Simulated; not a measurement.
# Al3Si2Tb2, PBE +U: a self-consistent calculation at fixed positions

Program: an electronic-structure code (development build), plane waves with its own PAW datasets. The cell matches entry 1526742 of the Crystallography Open Database, at 1.004 times its volume per atom.

## Input

Lengths are in Å, energies in eV and positions fractional. Keys for the starting density, mixing and convergence are left out.

```yaml
crystal:
  lattice:
    - [5.10499772, 2.02507755, 0.0]
    - [5.10499772, -2.02507755, 0.0]
    - [1.27609423, 0.0, -6.49832116]
  atoms:
    - { symbol: Al, position: [0.0, 0.0, 0.0], spin: 0.0 }
    - { symbol: Al, position: [0.306, 0.306, 0.8662], spin: 0.0 }
    - { symbol: Al, position: [0.694, 0.694, 0.1338], spin: 0.0 }
    - { symbol: Si, position: [0.0931, 0.0931, 0.3596], spin: 0.0 }
    - { symbol: Si, position: [0.9069, 0.9069, 0.6404], spin: 0.0 }
    - { symbol: Tb, position: [0.61976, 0.61976, 0.67775], spin: 6.0 }
    - { symbol: Tb, position: [0.38024, 0.38024, 0.32225], spin: -6.0 }
kpoints:
  mp_grid: { grid: [5, 5, 3], shift: [0.0, 0.0, 0.5] }
magnetization:
  spin_polarized: true
scf:
  occupations: { method: fermi_dirac }
hamiltonian:
  pseudopotentials: { kind: paw }
  xc: pbe
  hubbard:
    projectors: all-electron-ortho-atomic
    sites: [{ species: Tb, l: f, u_eff: 3.67 }]
basis:
  ecutwfc: 420
```

## Result

- Free energy: -22774.8281 eV per cell, -3253.5469 eV per atom (its zero depends on the PAW datasets)
- Energy extrapolated to zero smearing: -22774.7967 eV per cell
- Valence electrons: 55
- k-points at the start of the run: 24
- Spin: collinear
- Total spin moment of the cell: about 0.0 μB

Electrons near each atom are the smooth valence density's integral over a sphere (radii in Å: Al 1.40, Si 1.40, Tb 1.40). The spheres may overlap, only waves up to 11 Å⁻¹ are summed, and the values aren't ionic charges. The spin moments are the program's own, from other spheres that don't overlap.

| Atom | Electrons | Spin moment, μB |
|---|---|---|
| Al 1 | 2.06 | 0.00 |
| Al 2 | 2.10 | 0.00 |
| Al 3 | 2.10 | 0.00 |
| Si 4 | 3.52 | 0.00 |
| Si 5 | 3.52 | 0.00 |
| Tb 6 | 16.83 | 6.06 |
| Tb 7 | 16.83 | -6.06 |

Long-wave Fourier components of the smooth valence density, as its integral over the cell times exp(-iG·r), in electrons:

| h k l | d, Å | Re | Im |
|---|---|---|---|
| 0 0 1 | 6.498 | -13.6 | 0.00 |
| 1 1 0 | 5.009 | 3.12 | 0.00 |
| 1 1 1 | 4.398 | 19.6 | 0.00 |
| 0 1 0 | 3.755 | -16.2 | 0.00 |
| 1 0 0 | 3.755 | -16.2 | 0.00 |
| 1 1 -1 | 3.643 | -21.9 | 0.00 |
| 0 1 1 | 3.358 | -8.67 | 0.00 |
| 1 0 1 | 3.358 | -8.67 | 0.00 |
| 0 0 2 | 3.249 | -15.0 | 0.00 |
| 0 1 -1 | 3.154 | 21.4 | 0.00 |
| 1 0 -1 | 3.154 | 21.4 | 0.00 |
| 1 1 2 | 3.003 | -17.2 | 0.00 |
| 1 2 0 | 2.577 | 12.9 | 0.00 |
| 2 1 0 | 2.577 | 12.9 | 0.00 |

This state isn't known to be the ground state. An open f shell has many self-consistent states, and a run often ends in a higher one.
